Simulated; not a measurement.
# GdPd2Al3, r2SCAN: a self-consistent calculation at fixed positions

Program: an electronic-structure code (development build), plane waves with its own PAW datasets. The cell matches entry 1523411 of the Crystallography Open Database, at 0.970 times its volume per atom.

## Input

Lengths are in Å, energies in eV and positions fractional. Keys for the starting density, mixing and convergence are left out.

```yaml
crystal:
  lattice:
    - [5.338715, 0.0, 0.0]
    - [-2.669358, 4.623468, 0.0]
    - [0.0, 0.0, 4.152345]
  atoms:
    - { symbol: Gd, position: [0.0, 0.0, 0.0] }
    - { symbol: Pd, position: [0.3333, 0.6667, 0.0] }
    - { symbol: Pd, position: [0.6666, 0.3333, 0.0] }
    - { symbol: Al, position: [0.5, 0.0, 0.5] }
    - { symbol: Al, position: [0.5, 0.5, 0.5] }
    - { symbol: Al, position: [0.0, 0.5, 0.5] }
kpoints:
  mp_grid: { grid: [4, 4, 4], shift: [0.0, 0.0, 0.5] }
magnetization:
  spin_polarized: false
scf:
  occupations: { method: fermi_dirac }
  lower_state_search: standard
hamiltonian:
  pseudopotentials: { kind: paw }
  xc: r2scan
basis:
  ecutwfc: 500
```

## Result

- Free energy: -24936.0439 eV per cell, -4156.0073 eV per atom (its zero depends on the PAW datasets)
- Energy extrapolated to zero smearing: -24935.9545 eV per cell
- Valence electrons: 63
- k-points at the start of the run: 32 (the crystal's symmetry wasn't imposed)
- Spin: not polarised

Electrons near each atom are the smooth valence density's integral over a sphere (radii in Å: Gd 1.40, Pd 1.40, Al 1.40). The spheres may overlap, only waves up to 11 Å⁻¹ are summed, and the values aren't ionic charges.

| Atom | Electrons |
|---|---|
| Gd 1 | 15.84 |
| Pd 2 | 17.58 |
| Pd 3 | 17.58 |
| Al 4 | 2.39 |
| Al 5 | 2.38 |
| Al 6 | 2.38 |

Long-wave Fourier components of the smooth valence density, as its integral over the cell times exp(-iG·r), in electrons:

| h k l | d, Å | Re | Im |
|---|---|---|---|
| 0 1 0 | 4.623 | -2.49 | 0.00 |
| 1 -1 0 | 4.623 | -2.50 | 0.00 |
| 1 0 0 | 4.623 | -2.50 | 0.00 |
| 0 0 1 | 4.152 | 37.8 | 0.00 |
| 0 1 1 | 3.089 | -0.59 | 0.00 |
| 0 1 -1 | 3.089 | -0.59 | 0.00 |
| 1 -1 1 | 3.089 | -0.60 | 0.00 |
| 1 -1 -1 | 3.089 | -0.59 | 0.00 |
| 1 0 1 | 3.089 | -0.60 | 0.00 |
| 1 0 -1 | 3.089 | -0.59 | 0.00 |
| 1 -2 0 | 2.669 | 30.2 | 0.01 |
| 1 1 0 | 2.669 | 30.2 | 0.01 |
| 2 -1 0 | 2.669 | 30.2 | 0.01 |
| 0 2 0 | 2.312 | -0.93 | 0.00 |

This state isn't known to be the ground state.
